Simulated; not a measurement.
# Fe4B4O12, PBE: a self-consistent calculation at fixed positions

Program: an electronic-structure code (development build), plane waves with its own PAW datasets. The cell is a slab in vacuum. It was generated, and needn't be a real material.

## Input

Lengths are in Å, energies in eV and positions fractional. Keys for the starting density, mixing and convergence are left out.

```yaml
crystal:
  lattice:
    - [5.474314, 0.0, 0.0]
    - [-1.847553, 4.077309, 0.0]
    - [0.0, 0.0, 23.83593872]
  atoms:
    - { symbol: Fe, position: [0.139453, 0.760448, 0.44831034], spin: 4.0 }
    - { symbol: Fe, position: [0.332435, 0.359176, 0.60227678], spin: 4.0 }
    - { symbol: Fe, position: [0.494287, 0.421824, 0.36012877], spin: 4.0 }
    - { symbol: Fe, position: [0.715034, 0.026818, 0.52776025], spin: 4.0 }
    - { symbol: B, position: [0.832189, 0.124011, 0.40735864] }
    - { symbol: B, position: [0.01246, 0.667992, 0.56626603] }
    - { symbol: B, position: [0.408725, 0.396784, 0.48104506] }
    - { symbol: B, position: [0.587388, 0.011814, 0.64339563] }
    - { symbol: O, position: [0.793571, 0.3643, 0.4065682] }
    - { symbol: O, position: [0.989897, 0.971333, 0.55992458] }
    - { symbol: O, position: [0.897343, 0.960912, 0.45425609] }
    - { symbol: O, position: [0.035352, 0.562181, 0.61771913] }
    - { symbol: O, position: [0.770574, 0.904204, 0.35660437] }
    - { symbol: O, position: [0.968766, 0.516784, 0.51823155] }
    - { symbol: O, position: [0.426983, 0.074164, 0.48981449] }
    - { symbol: O, position: [0.62746, 0.707048, 0.63785973] }
    - { symbol: O, position: [0.335302, 0.456048, 0.44002065] }
    - { symbol: O, position: [0.520723, 0.097306, 0.59637068] }
    - { symbol: O, position: [0.30834, 0.975685, 0.37656082] }
    - { symbol: O, position: [0.428827, 0.545599, 0.53787352] }
kpoints:
  mp_grid: { grid: [4, 5, 1], shift: [0.0, 0.0, 0.0] }
magnetization:
  spin_polarized: true
scf:
  occupations: { method: methfessel_paxton, width: 0.0101 }
hamiltonian:
  pseudopotentials: { kind: paw }
  xc: pbe
efield:
  axis: 3
  dipole_correction: true
basis:
  ecutwfc: 420
```

## Result

- Free energy: -25347.8731 eV per cell, -1267.3937 eV per atom (its zero depends on the PAW datasets)
- Energy extrapolated to zero smearing: -25347.8731 eV per cell
- Valence electrons: 148
- k-points at the start of the run: 11
- Spin: collinear
- Total spin moment of the cell: about 0.0 μB

Electrons near each atom are the smooth valence density's integral over a sphere (radii in Å: Fe 1.40, B 1.15, O 0.95). The spheres may overlap, only waves up to 11 Å⁻¹ are summed, and the values aren't ionic charges. The spin moments are the program's own, from other spheres that don't overlap.

| Atom | Electrons | Spin moment, μB |
|---|---|---|
| Fe 1 | 16.05 | 3.33 |
| Fe 2 | 16.35 | 3.11 |
| Fe 3 | 15.34 | -3.32 |
| Fe 4 | 16.19 | -3.14 |
| B 5 | 5.60 | 0.00 |
| B 6 | 5.70 | 0.00 |
| B 7 | 5.80 | 0.00 |
| B 8 | 4.19 | 0.04 |
| O 9 | 6.05 | -0.03 |
| O 10 | 5.88 | -0.07 |
| O 11 | 5.82 | 0.01 |
| O 12 | 5.80 | 0.07 |
| O 13 | 5.64 | -0.20 |
| O 14 | 5.97 | -0.01 |
| O 15 | 5.85 | 0.02 |
| O 16 | 5.69 | 0.09 |
| O 17 | 6.14 | -0.01 |
| O 18 | 5.98 | 0.04 |
| O 19 | 5.54 | -0.16 |
| O 20 | 5.88 | 0.14 |

Long-wave Fourier components of the smooth valence density, as its integral over the cell times exp(-iG·r), in electrons:

| h k l | d, Å | Re | Im |
|---|---|---|---|
| 0 0 1 | 23.836 | -124 | -3.68 |
| 0 0 2 | 11.918 | 66.6 | 2.71 |
| 0 0 3 | 7.945 | -7.46 | 3.02 |
| 0 0 4 | 5.959 | -25.3 | -8.63 |
| 1 0 0 | 4.986 | -15.8 | -3.57 |
| 1 0 1 | 4.881 | 10.6 | 5.30 |
| 1 0 -1 | 4.881 | 7.41 | 2.39 |
| 0 0 5 | 4.767 | 24.7 | 8.47 |
| 1 0 2 | 4.600 | 5.15 | -2.75 |
| 1 0 -2 | 4.600 | 7.28 | -4.13 |
| 1 0 3 | 4.223 | -20.8 | -6.63 |
| 1 0 -3 | 4.223 | -15.6 | 6.96 |
| 1 -1 0 | 4.090 | 9.24 | -0.48 |
| 0 1 0 | 4.077 | -1.47 | -1.65 |

This state isn't known to be the ground state.
